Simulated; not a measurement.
# YOs2Si2, r2SCAN: a self-consistent calculation at fixed positions

Program: an electronic-structure code (development build), plane waves with its own PAW datasets. The cell matches entry 1538234 of the Crystallography Open Database, at 1.048 times its volume per atom.

## Input

Lengths are in Å, energies in eV and positions fractional. Keys for the starting density, mixing and convergence are left out.

```yaml
crystal:
  lattice:
    - [0.0, 4.200911, 0.0]
    - [4.200911, 0.0, 0.0]
    - [2.100455, 2.100455, -4.922158]
  atoms:
    - { symbol: "Y", position: [0.0, 0.0, 0.0] }
    - { symbol: Os, position: [0.75, 0.25, 0.5] }
    - { symbol: Os, position: [0.25, 0.75, 0.5] }
    - { symbol: Si, position: [0.375, 0.375, 0.25] }
    - { symbol: Si, position: [0.625, 0.625, 0.75] }
kpoints:
  mp_grid: { grid: [5, 5, 4], shift: [0.5, 0.5, 0.5] }
magnetization:
  spin_polarized: false
scf:
  occupations: { method: methfessel_paxton, width: 0.0772 }
  lower_state_search: "off"
hamiltonian:
  pseudopotentials: { kind: paw }
  xc: r2scan
basis:
  ecutwfc: 500
```

## Result

- Free energy: -27936.9151 eV per cell, -5587.3830 eV per atom (its zero depends on the PAW datasets)
- Energy extrapolated to zero smearing: -27936.9150 eV per cell
- Valence electrons: 51
- k-points at the start of the run: 30
- Spin: not polarised

Electrons near each atom are the smooth valence density's integral over a sphere (radii in Å: Y 1.40, Os 1.40, Si 1.40). The spheres may overlap, only waves up to 11 Å⁻¹ are summed, and the values aren't ionic charges.

| Atom | Electrons |
|---|---|
| Y 1 | 8.79 |
| Os 2 | 15.06 |
| Os 3 | 15.06 |
| Si 4 | 3.97 |
| Si 5 | 3.97 |

Long-wave Fourier components of the smooth valence density, as its integral over the cell times exp(-iG·r), in electrons:

| h k l | d, Å | Re | Im |
|---|---|---|---|
| 0 0 1 | 4.922 | -17.8 | 0.00 |
| 0 1 0 | 3.864 | 4.06 | 0.00 |
| 0 1 1 | 3.864 | 4.06 | 0.00 |
| 1 0 0 | 3.864 | 4.06 | 0.00 |
| 1 0 1 | 3.864 | 4.06 | 0.00 |
| 1 -1 0 | 2.970 | -10.8 | 0.00 |
| 1 1 1 | 2.970 | -10.8 | 0.00 |
| 0 1 2 | 2.586 | 5.21 | 0.00 |
| 1 0 2 | 2.586 | 5.21 | 0.00 |
| 0 1 -1 | 2.586 | 5.22 | 0.00 |
| 1 0 -1 | 2.586 | 5.22 | 0.00 |
| 1 1 0 | 2.543 | 19.2 | 0.00 |
| 1 1 2 | 2.543 | 19.2 | 0.00 |
| 1 -1 1 | 2.543 | 19.2 | 0.00 |

This state isn't known to be the ground state.
